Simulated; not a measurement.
# Ho2Zn2Sn2, a composed functional: a self-consistent calculation at fixed positions

Program: an electronic-structure code (development build), plane waves with its own PAW datasets. The cell is a known structure type with other elements put in, then strained and with its atoms displaced. It was generated, and needn't be a real material.

## Input

Lengths are in Å, energies in eV and positions fractional. Keys for the starting density, mixing and convergence are left out.

```yaml
crystal:
  lattice:
    - [2.241345, 3.918143, 0.034446]
    - [-2.29353, 3.948272, 0.01048]
    - [0.037534, 0.040623, 7.001246]
  atoms:
    - { symbol: Ho, position: [0.036852, 0.995119, 0.973602] }
    - { symbol: Ho, position: [0.041619, 0.975089, 0.496858] }
    - { symbol: Zn, position: [0.359824, 0.284708, 0.702222] }
    - { symbol: Zn, position: [0.659471, 0.661294, 0.190055] }
    - { symbol: Sn, position: [0.298958, 0.327133, 0.238896] }
    - { symbol: Sn, position: [0.661121, 0.644789, 0.78434] }
kpoints:
  mp_grid: { grid: [5, 5, 3], shift: [0.5, 0.5, 0.5] }
magnetization:
  spin_polarized: false
scf:
  occupations: { method: fermi_dirac }
  lower_state_search: "off"
hamiltonian:
  pseudopotentials: { kind: paw }
  xc: { exchange: { pbe: 0.56, b88: 0.44 }, correlation: pbesol }
basis:
  ecutwfc: 420
```

## Result

- Free energy: -41432.6016 eV per cell, -6905.4336 eV per atom (its zero depends on the PAW datasets)
- Energy extrapolated to zero smearing: -41431.9272 eV per cell
- Valence electrons: 94
- k-points at the start of the run: 38
- Spin: not polarised

Electrons near each atom are the smooth valence density's integral over a sphere (radii in Å: Ho 1.40, Zn 1.40, Sn 1.40). The spheres may overlap, only waves up to 11 Å⁻¹ are summed, and the values aren't ionic charges.

| Atom | Electrons |
|---|---|
| Ho 1 | 19.17 |
| Ho 2 | 19.04 |
| Zn 3 | 11.43 |
| Zn 4 | 11.48 |
| Sn 5 | 12.52 |
| Sn 6 | 12.59 |

Long-wave Fourier components of the smooth valence density, as its integral over the cell times exp(-iG·r), in electrons:

| h k l | d, Å | Re | Im |
|---|---|---|---|
| 0 0 1 | 7.001 | 4.10 | 2.79 |
| 0 1 0 | 3.951 | 13.6 | 0.76 |
| 1 1 0 | 3.933 | 10.9 | -8.27 |
| 1 0 0 | 3.906 | 11.2 | -8.17 |
| 0 0 2 | 3.500 | -2.68 | -3.37 |
| 0 1 -1 | 3.446 | -3.15 | 1.08 |
| 1 1 1 | 3.446 | -0.35 | -4.18 |
| 0 1 1 | 3.436 | -2.23 | 8.14 |
| 1 0 1 | 3.433 | -3.41 | 5.60 |
| 1 1 -1 | 3.412 | -2.15 | -11.6 |
| 1 0 -1 | 3.389 | 0.54 | 7.20 |
| 1 1 2 | 2.630 | 40.4 | 6.63 |
| 1 0 2 | 2.626 | 34.6 | 4.31 |
| 0 1 -2 | 2.625 | 38.7 | -2.00 |

This state isn't known to be the ground state.
